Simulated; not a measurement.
# Sn2Sc2Pd4, PBE: a self-consistent calculation at fixed positions

Program: an electronic-structure code (development build), plane waves with its own PAW datasets. The cell is a slab in vacuum. It was generated, and needn't be a real material.

## Input

Lengths are in Å, energies in eV and positions fractional. Keys for the starting density, mixing and convergence are left out.

```yaml
crystal:
  lattice:
    - [4.572037, 0.0, 0.0]
    - [2.239117, 3.960637, 0.0]
    - [0.0, 0.0, 18.272798]
  atoms:
    - { symbol: Sn, position: [0.804058, 0.76941, 0.183838] }
    - { symbol: Sn, position: [0.15446, 0.094302, 0.383379] }
    - { symbol: Sc, position: [0.19639, 0.058084, 0.082155] }
    - { symbol: Sc, position: [0.460314, 0.441245, 0.271194] }
    - { symbol: Pd, position: [0.452236, 0.422872, 0.115328] }
    - { symbol: Pd, position: [0.766412, 0.773804, 0.325763] }
    - { symbol: Pd, position: [0.756165, 0.838464, 0.037211] }
    - { symbol: Pd, position: [0.121267, 0.173252, 0.238237] }
kpoints:
  mp_grid: { grid: [5, 5, 1], shift: [0.5, 0.0, 0.0] }
magnetization:
  spin_polarized: false
scf:
  occupations: { method: fermi_dirac }
  lower_state_search: "off"
hamiltonian:
  pseudopotentials: { kind: paw }
  xc: pbe
basis:
  ecutwfc: 420
```

## Result

- Free energy: -44214.1780 eV per cell, -5526.7723 eV per atom (its zero depends on the PAW datasets)
- Energy extrapolated to zero smearing: -44214.1086 eV per cell
- Valence electrons: 122
- k-points at the start of the run: 13
- Spin: not polarised

Electrons near each atom are the smooth valence density's integral over a sphere (radii in Å: Sn 1.40, Sc 1.40, Pd 1.40). The spheres may overlap, only waves up to 11 Å⁻¹ are summed, and the values aren't ionic charges.

| Atom | Electrons |
|---|---|
| Sn 1 | 12.51 |
| Sn 2 | 12.21 |
| Sc 3 | 9.78 |
| Sc 4 | 9.74 |
| Pd 5 | 17.41 |
| Pd 6 | 17.43 |
| Pd 7 | 17.32 |
| Pd 8 | 17.58 |

Long-wave Fourier components of the smooth valence density, as its integral over the cell times exp(-iG·r), in electrons:

| h k l | d, Å | Re | Im |
|---|---|---|---|
| 0 0 1 | 18.273 | 27.0 | -87.2 |
| 0 0 2 | 9.136 | -21.5 | -16.0 |
| 0 0 3 | 6.091 | 15.0 | -12.3 |
| 0 0 4 | 4.568 | -4.57 | -23.8 |
| 1 0 0 | 3.980 | 2.62 | 6.12 |
| 0 1 0 | 3.961 | 12.9 | 5.56 |
| 1 1 0 | 3.939 | -21.7 | -0.89 |
| 1 0 1 | 3.889 | -8.14 | 3.90 |
| 1 0 -1 | 3.889 | -9.91 | 10.4 |
| 0 1 1 | 3.871 | -1.43 | 0.57 |
| 0 1 -1 | 3.871 | -0.69 | 10.2 |
| 1 1 1 | 3.851 | -6.33 | 27.9 |
| 1 1 -1 | 3.851 | 1.28 | 0.32 |
| 0 0 5 | 3.655 | -5.41 | -9.36 |

This state isn't known to be the ground state.
